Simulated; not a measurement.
# PbLuPd2, PBE: a self-consistent calculation at fixed positions

Program: an electronic-structure code (development build), plane waves with its own PAW datasets. The cell is a known structure type with other elements put in, then strained and with its atoms displaced. It was generated, and needn't be a real material.

## Input

Lengths are in Å, energies in eV and positions fractional. Keys for the starting density, mixing and convergence are left out.

```yaml
crystal:
  lattice:
    - [-0.090315, 3.357025, 3.426585]
    - [3.357193, -0.05021, 3.38648]
    - [3.334788, 3.294515, -0.027805]
  atoms:
    - { symbol: Pb, position: [0.035131, 0.944758, 0.015718] }
    - { symbol: Lu, position: [0.500632, 0.523927, 0.484825] }
    - { symbol: Pd, position: [0.25622, 0.255823, 0.268051] }
    - { symbol: Pd, position: [0.743668, 0.76232, 0.721737] }
kpoints:
  mp_grid: { grid: [5, 5, 5], shift: [0.5, 0.5, 0.0] }
magnetization:
  spin_polarized: false
scf:
  occupations: { method: fermi_dirac }
  lower_state_search: "off"
hamiltonian:
  pseudopotentials: { kind: paw }
  xc: pbe
basis:
  ecutwfc: 420
```

## Result

- Free energy: -40586.8910 eV per cell, -10146.7227 eV per atom (its zero depends on the PAW datasets)
- Energy extrapolated to zero smearing: -40586.8607 eV per cell
- Valence electrons: 75
- k-points at the start of the run: 63
- Spin: not polarised

Electrons near each atom are the smooth valence density's integral over a sphere (radii in Å: Pb 1.40, Lu 1.40, Pd 1.40). The spheres may overlap, only waves up to 11 Å⁻¹ are summed, and the values aren't ionic charges.

| Atom | Electrons |
|---|---|
| Pb 1 | 12.19 |
| Lu 2 | 22.95 |
| Pd 3 | 17.35 |
| Pd 4 | 17.35 |

Long-wave Fourier components of the smooth valence density, as its integral over the cell times exp(-iG·r), in electrons:

| h k l | d, Å | Re | Im |
|---|---|---|---|
| 1 0 0 | 3.985 | -11.5 | -2.01 |
| 0 1 0 | 3.924 | -9.91 | 6.11 |
| 0 0 1 | 3.887 | -14.1 | -2.91 |
| 1 1 1 | 3.846 | -5.56 | 1.29 |
| 1 1 0 | 3.420 | 1.01 | -0.32 |
| 0 1 1 | 3.389 | 1.16 | 1.69 |
| 1 0 1 | 3.349 | 1.18 | -1.76 |
| 1 0 -1 | 2.432 | 39.6 | -2.78 |
| 1 -1 0 | 2.423 | 38.5 | 0.19 |
| 2 1 1 | 2.397 | 38.6 | -2.45 |
| 0 1 -1 | 2.389 | 37.7 | -2.81 |
| 1 2 1 | 2.384 | 38.0 | -2.51 |
| 1 1 2 | 2.344 | 37.3 | 0.27 |
| 2 1 0 | 2.076 | -7.43 | 1.57 |

This state isn't known to be the ground state.
